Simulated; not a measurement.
# Re2S4, r2SCAN with spin-orbit coupling: a self-consistent calculation at fixed positions

Program: an electronic-structure code (development build), plane waves with its own PAW datasets. The cell is a known structure type with other elements put in, at an estimated volume. It was generated, and needn't be a real material.

## Input

Lengths are in Å, energies in eV and positions fractional. Keys for the starting density, mixing and convergence are left out.

```yaml
crystal:
  lattice:
    - [0.0, 4.186735, 0.0]
    - [4.110267, -2.093367, 0.0]
    - [-0.332702, 2.093367, -6.995206]
  atoms:
    - { symbol: Re, position: [0.1446, 0.75, 0.75], spin: 2, spin_axis: [-0.04552, 0.2864, -0.95703] }
    - { symbol: Re, position: [0.8554, 0.25, 0.25], spin: -2, spin_axis: [-0.04552, 0.2864, -0.95703] }
    - { symbol: S, position: [0.5148, 0.3, 0.9794] }
    - { symbol: S, position: [0.1942, 0.2, 0.5206] }
    - { symbol: S, position: [0.4852, 0.7, 0.0206] }
    - { symbol: S, position: [0.8058, 0.8, 0.4794] }
kpoints:
  mp_grid: { grid: [5, 5, 3], shift: [0.5, 0.0, 0.5] }
magnetization:
  noncollinear: true
  spin_orbit: true
scf:
  occupations: { method: cold, width: 0.1355 }
hamiltonian:
  pseudopotentials: { kind: paw_fr }
  xc: r2scan
basis:
  ecutwfc: 500
```

## Result

- Free energy: -25326.1266 eV per cell, -4221.0211 eV per atom (its zero depends on the PAW datasets)
- Energy extrapolated to zero smearing: -25326.1305 eV per cell
- Valence electrons: 54
- k-points at the start of the run: 75
- Spin: spinor wavefunctions
- Total spin moment of the cell: about (0.0, 0.0, 0.0) μB

Electrons near each atom are the smooth valence density's integral over a sphere (radii in Å: Re 1.40, S 1.32). The spheres may overlap, only waves up to 11 Å⁻¹ are summed, and the values aren't ionic charges. The spin moments are the program's own, under a smooth weight round each atom that overlaps its neighbours', so an atom can show some of a neighbour's spin and they needn't add up to the total.

| Atom | Electrons | Spin moment (x, y, z), μB |
|---|---|---|
| Re 1 | 13.12 | -0.11, 0.70, -2.35 |
| Re 2 | 13.12 | 0.11, -0.70, 2.35 |
| S 3 | 5.72 | 0.00, 0.00, 0.00 |
| S 4 | 5.72 | 0.00, 0.00, 0.00 |
| S 5 | 5.72 | 0.00, 0.00, 0.00 |
| S 6 | 5.72 | 0.00, 0.00, 0.00 |

Long-wave Fourier components of the smooth valence density, as its integral over the cell times exp(-iG·r), in electrons:

| h k l | d, Å | Re | Im |
|---|---|---|---|
| 1 0 0 | 3.623 | 7.59 | 0.00 |
| 1 -1 1 | 3.623 | 7.59 | 0.00 |
| 0 1 -1 | 3.617 | 13.6 | 0.00 |
| 1 0 1 | 3.585 | 7.19 | 0.00 |
| 1 -1 0 | 3.585 | -7.18 | 0.00 |
| 0 0 2 | 3.498 | -6.58 | 0.00 |
| 0 1 1 | 3.470 | -21.0 | 0.00 |
| 1 0 -1 | 2.944 | -19.8 | 0.00 |
| 1 -1 2 | 2.944 | 19.8 | 0.00 |
| 1 0 2 | 2.883 | -13.9 | 0.00 |
| 1 -1 -1 | 2.883 | -13.9 | 0.00 |
| 1 1 0 | 2.275 | 7.89 | 0.00 |
| 1 -2 1 | 2.275 | -7.88 | 0.00 |
| 1 0 -2 | 2.262 | -7.94 | 0.00 |

This state isn't known to be the ground state.
